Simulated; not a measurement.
# Ir2, PBE: a self-consistent calculation at fixed positions

Program: an electronic-structure code (development build), plane waves with its own PAW datasets. The system is an isolated atom, molecule or cluster in a periodic box.

## Input

Lengths are in Å, energies in eV and positions fractional. Keys for the starting density, mixing and convergence are left out.

```yaml
crystal:
  lattice:
    - [11.844904, 0.0, 0.0]
    - [0.0, 13.069057, 0.0]
    - [0.0, 0.0, 11.869234]
  atoms:
    - { symbol: Ir, position: [0.049588, 0.878181, 0.576697] }
    - { symbol: Ir, position: [0.195827, 0.965735, 0.747277] }
kpoints:
  mp_grid: { grid: [1, 1, 1], shift: [0.0, 0.0, 0.0] }
magnetization:
  spin_polarized: false
scf:
  occupations: { method: methfessel_paxton, width: 0.0931 }
  lower_state_search: "off"
hamiltonian:
  pseudopotentials: { kind: paw }
  xc: pbe
basis:
  ecutwfc: 420
```

## Result

- Free energy: -23856.9637 eV per cell, -11928.4819 eV per atom (its zero depends on the PAW datasets)
- Energy extrapolated to zero smearing: -23856.9342 eV per cell
- Valence electrons: 34
- k-points at the start of the run: 1
- Spin: not polarised

Electrons near each atom are the smooth valence density's integral over a sphere (radii in Å: Ir 1.40). The spheres may overlap, only waves up to 11 Å⁻¹ are summed, and the values aren't ionic charges.

| Atom | Electrons |
|---|---|
| Ir 1 | 15.31 |
| Ir 2 | 15.31 |

Long-wave Fourier components of the smooth valence density, as its integral over the cell times exp(-iG·r), in electrons:

| h k l | d, Å | Re | Im |
|---|---|---|---|
| 0 1 0 | 13.069 | 27.9 | 14.9 |
| 0 0 1 | 11.869 | -14.8 | 24.0 |
| 1 0 0 | 11.845 | 21.0 | -20.5 |
| 0 1 1 | 8.786 | -19.0 | 11.1 |
| 0 1 -1 | 8.786 | -1.91 | -30.5 |
| 1 1 0 | 8.777 | 22.7 | -6.55 |
| 1 -1 0 | 8.777 | 9.46 | -29.6 |
| 1 0 1 | 8.384 | 3.77 | 17.0 |
| 1 0 -1 | 8.384 | -30.3 | -7.63 |
| 1 1 1 | 7.057 | -2.53 | 9.07 |
| 1 1 -1 | 7.057 | -22.1 | -20.0 |
| 1 -1 1 | 7.057 | 15.0 | 17.5 |
| 1 -1 -1 | 7.057 | -27.7 | 6.89 |
| 0 2 0 | 6.535 | 14.2 | 21.2 |

This state isn't known to be the ground state.
